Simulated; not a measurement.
# Ho2Se2Sb2, PBE +U: a self-consistent calculation at fixed positions

Program: an electronic-structure code (development build), plane waves with its own PAW datasets. The cell is a known structure type with other elements put in, then strained and with its atoms displaced. It was generated, and needn't be a real material.

## Input

Lengths are in Å, energies in eV and positions fractional. Keys for the starting density, mixing and convergence are left out.

```yaml
crystal:
  lattice:
    - [0.015662, 4.081621, -0.014489]
    - [4.043459, 0.015662, 0.013346]
    - [2.000765, 2.079905, -8.848931]
  atoms:
    - { symbol: Ho, position: [0.13365, 0.143546, 0.725814], spin: 4.0 }
    - { symbol: Ho, position: [0.860034, 0.880778, 0.278], spin: -4.0 }
    - { symbol: Se, position: [0.330022, 0.328903, 0.366864] }
    - { symbol: Se, position: [0.694213, 0.687233, 0.624562] }
    - { symbol: Sb, position: [0.515067, 0.992379, 0.991589] }
    - { symbol: Sb, position: [0.005166, 0.506658, 0.989477] }
kpoints:
  mp_grid: { grid: [5, 5, 2], shift: [0.5, 0.0, 0.0] }
magnetization:
  spin_polarized: true
scf:
  occupations: { method: gaussian, width: 0.1157 }
hamiltonian:
  pseudopotentials: { kind: paw }
  xc: pbe
  hubbard:
    projectors: all-electron-ortho-atomic
    sites: [{ species: Ho, l: f, u_eff: 3.05 }]
basis:
  ecutwfc: 420
```

## Result

- Free energy: -46551.8518 eV per cell, -7758.6420 eV per atom (its zero depends on the PAW datasets)
- Energy extrapolated to zero smearing: -46551.8502 eV per cell
- Valence electrons: 104
- k-points at the start of the run: 26
- Spin: collinear
- Total spin moment of the cell: about 0.1 μB

Electrons near each atom are the smooth valence density's integral over a sphere (radii in Å: Ho 1.40, Se 1.40, Sb 1.40). The spheres may overlap, only waves up to 11 Å⁻¹ are summed, and the values aren't ionic charges. The spin moments are the program's own, from other spheres that don't overlap.

| Atom | Electrons | Spin moment, μB |
|---|---|---|
| Ho 1 | 18.75 | 3.92 |
| Ho 2 | 18.70 | -3.90 |
| Se 3 | 15.06 | -0.01 |
| Se 4 | 15.05 | 0.00 |
| Sb 5 | 13.31 | 0.00 |
| Sb 6 | 13.32 | 0.00 |

Long-wave Fourier components of the smooth valence density, as its integral over the cell times exp(-iG·r), in electrons:

| h k l | d, Å | Re | Im |
|---|---|---|---|
| 0 0 1 | 8.848 | 0.36 | 1.18 |
| 0 0 2 | 4.424 | -9.93 | 3.39 |
| 1 0 1 | 3.983 | 10.7 | 1.47 |
| 1 0 0 | 3.971 | 10.1 | 1.88 |
| 0 1 0 | 3.947 | 10.3 | -0.13 |
| 0 1 1 | 3.936 | 10.1 | -0.67 |
| 1 0 2 | 3.368 | -3.05 | 0.50 |
| 0 1 -1 | 3.345 | -1.69 | 0.79 |
| 1 0 -1 | 3.345 | -2.43 | -2.62 |
| 0 1 2 | 3.325 | -3.56 | 3.22 |
| 0 0 3 | 2.949 | 45.7 | 3.94 |
| 1 1 1 | 2.884 | 29.8 | -3.87 |
| 1 -1 0 | 2.861 | 29.8 | 3.10 |
| 1 1 2 | 2.742 | -36.7 | 0.57 |

This state isn't known to be the ground state. An open f shell has many self-consistent states, and a run often ends in a higher one.
